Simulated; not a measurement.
# Mn2Fe4O8, r2SCAN: a self-consistent calculation at fixed positions

Program: an electronic-structure code (development build), plane waves with its own PAW datasets. The cell is strained, with displaced atoms. It was generated, and needn't be a real material.

## Input

Lengths are in Å, energies in eV and positions fractional. Keys for the starting density, mixing and convergence are left out.

```yaml
crystal:
  lattice:
    - [0.111826, 4.108237, 4.154113]
    - [4.172714, -0.006901, 4.272841]
    - [4.146057, 4.200308, 0.019756]
  atoms:
    - { symbol: Mn, position: [0.017859, 0.003005, 0.989593] }
    - { symbol: Mn, position: [0.233076, 0.256141, 0.235731] }
    - { symbol: Fe, position: [0.653393, 0.610341, 0.625632] }
    - { symbol: Fe, position: [0.135425, 0.639986, 0.608761] }
    - { symbol: Fe, position: [0.625764, 0.636159, 0.110367] }
    - { symbol: Fe, position: [0.615855, 0.121041, 0.628743] }
    - { symbol: O, position: [0.37299, 0.377971, 0.40271] }
    - { symbol: O, position: [0.354148, 0.828984, 0.895966] }
    - { symbol: O, position: [0.374627, 0.383168, 0.901547] }
    - { symbol: O, position: [0.885127, 0.356642, 0.87807] }
    - { symbol: O, position: [0.892944, 0.368829, 0.377814] }
    - { symbol: O, position: [0.872238, 0.865404, 0.906315] }
    - { symbol: O, position: [0.377753, 0.892924, 0.381391] }
    - { symbol: O, position: [0.883948, 0.879557, 0.362836] }
kpoints:
  mp_grid: { grid: [4, 4, 4], shift: [0.0, 0.5, 0.5] }
magnetization:
  spin_polarized: false
scf:
  occupations: { method: fermi_dirac }
  lower_state_search: "off"
hamiltonian:
  pseudopotentials: { kind: paw }
  xc: r2scan
basis:
  ecutwfc: 500
```

## Result

- Free energy: -30291.0709 eV per cell, -2163.6479 eV per atom (its zero depends on the PAW datasets)
- Energy extrapolated to zero smearing: -30290.8658 eV per cell
- Valence electrons: 142
- k-points at the start of the run: 32
- Spin: not polarised

Electrons near each atom are the smooth valence density's integral over a sphere (radii in Å: Mn 1.40, Fe 1.40, O 0.95). The spheres may overlap, only waves up to 11 Å⁻¹ are summed, and the values aren't ionic charges.

| Atom | Electrons |
|---|---|
| Mn 1 | 16.96 |
| Mn 2 | 16.93 |
| Fe 3 | 15.87 |
| Fe 4 | 15.77 |
| Fe 5 | 15.69 |
| Fe 6 | 15.59 |
| O 7 | 5.68 |
| O 8 | 5.86 |
| O 9 | 5.81 |
| O 10 | 5.76 |
| O 11 | 5.86 |
| O 12 | 5.71 |
| O 13 | 5.71 |
| O 14 | 5.71 |

Long-wave Fourier components of the smooth valence density, as the integral over the cell of the density times exp(-iG·r), in electrons:

| h k l | d, Å | Re | Im |
|---|---|---|---|
| 0 1 0 | 4.853 | -6.87 | 7.78 |
| 1 1 1 | 4.845 | -5.02 | -6.06 |
| 0 0 1 | 4.813 | -4.31 | 6.33 |
| 1 0 0 | 4.673 | -3.52 | 4.58 |
| 1 1 0 | 4.201 | 0.46 | -1.92 |
| 1 0 1 | 4.156 | -2.30 | -2.67 |
| 0 1 1 | 4.101 | 0.55 | 0.00 |
| 0 1 -1 | 2.991 | 19.7 | 1.58 |
| 1 2 1 | 2.985 | 19.6 | -0.35 |
| 1 1 2 | 2.951 | 20.7 | 6.85 |
| 2 1 1 | 2.919 | 20.5 | 4.78 |
| 1 -1 0 | 2.889 | 19.7 | -0.65 |
| 1 0 -1 | 2.886 | 20.1 | 1.07 |
| 1 2 0 | 2.561 | 21.7 | 25.3 |

This state isn't known to be the ground state. Spin polarisation was switched off, and a magnetic state may lie much lower.
